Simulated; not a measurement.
# Ba2Zr2F12, r2SCAN: a self-consistent calculation at fixed positions

Program: an electronic-structure code (development build), plane waves with its own PAW datasets. The cell is strained, with displaced atoms. It was generated, and needn't be a real material.

## Input

Lengths are in Å, energies in eV and positions fractional. Keys for the starting density, mixing and convergence are left out.

```yaml
crystal:
  lattice:
    - [3.711021, 5.708053, 0.021447]
    - [3.875329, -5.819178, 0.003382]
    - [-0.017815, -0.008766, -5.49186]
  atoms:
    - { symbol: Ba, position: [0.258952, 0.748651, 0.571286] }
    - { symbol: Ba, position: [0.733919, 0.246951, 0.447503] }
    - { symbol: Zr, position: [0.232757, 0.26054, 0.996363] }
    - { symbol: Zr, position: [0.731422, 0.746444, 0.996883] }
    - { symbol: F, position: [0.40841, 0.595863, 0.821609] }
    - { symbol: F, position: [0.082406, 0.931489, 0.846561] }
    - { symbol: F, position: [0.600057, 0.466794, 0.127485] }
    - { symbol: F, position: [0.952872, 0.051134, 0.150057] }
    - { symbol: F, position: [0.685689, 0.939265, 0.73949] }
    - { symbol: F, position: [0.823571, 0.578766, 0.752504] }
    - { symbol: F, position: [0.93203, 0.70165, 0.224309] }
    - { symbol: F, position: [0.527705, 0.826287, 0.25779] }
    - { symbol: F, position: [0.313387, 0.049778, 0.254548] }
    - { symbol: F, position: [0.151157, 0.424615, 0.22331] }
    - { symbol: F, position: [0.102274, 0.34243, 0.759138] }
    - { symbol: F, position: [0.38648, 0.147602, 0.760981] }
kpoints:
  mp_grid: { grid: [3, 3, 4], shift: [0.0, 0.5, 0.0] }
magnetization:
  spin_polarized: false
scf:
  occupations: { method: cold, width: 0.0537 }
  lower_state_search: "off"
hamiltonian:
  pseudopotentials: { kind: paw }
  xc: r2scan
basis:
  ecutwfc: 500
```

## Result

- Free energy: -30064.1458 eV per cell, -1879.0091 eV per atom (its zero depends on the PAW datasets)
- Energy extrapolated to zero smearing: -30064.1458 eV per cell
- Valence electrons: 128
- k-points at the start of the run: 19
- Spin: not polarised

Electrons near each atom are the smooth valence density's integral over a sphere (radii in Å: Ba 1.40, Zr 1.40, F 0.96). The spheres may overlap, only waves up to 11 Å⁻¹ are summed, and the values aren't ionic charges.

| Atom | Electrons |
|---|---|
| Ba 1 | 7.46 |
| Ba 2 | 7.29 |
| Zr 3 | 10.67 |
| Zr 4 | 10.33 |
| F 5 | 6.83 |
| F 6 | 6.78 |
| F 7 | 6.82 |
| F 8 | 6.80 |
| F 9 | 6.77 |
| F 10 | 6.77 |
| F 11 | 6.79 |
| F 12 | 6.75 |
| F 13 | 6.73 |
| F 14 | 6.81 |
| F 15 | 6.88 |
| F 16 | 6.79 |

Long-wave Fourier components of the smooth valence density, as its integral over the cell times exp(-iG·r), in electrons:

| h k l | d, Å | Re | Im |
|---|---|---|---|
| 0 1 0 | 6.421 | 2.00 | 5.30 |
| 1 0 0 | 6.253 | 1.43 | -5.21 |
| 1 -1 0 | 5.762 | 18.7 | 1.49 |
| 0 0 1 | 5.492 | 22.7 | 2.55 |
| 0 1 -1 | 4.181 | -2.17 | 2.05 |
| 0 1 1 | 4.166 | -2.76 | -0.69 |
| 1 0 -1 | 4.141 | 0.55 | 0.52 |
| 1 0 1 | 4.112 | 6.64 | -2.37 |
| 1 -1 -1 | 3.982 | 35.2 | -1.30 |
| 1 -1 1 | 3.969 | 31.1 | 1.18 |
| 1 1 0 | 3.792 | -18.9 | -6.43 |
| 1 -2 0 | 3.467 | -0.82 | -3.44 |
| 2 -1 0 | 3.388 | 8.88 | -1.23 |
| 0 2 0 | 3.210 | -1.11 | -0.26 |

This state isn't known to be the ground state.
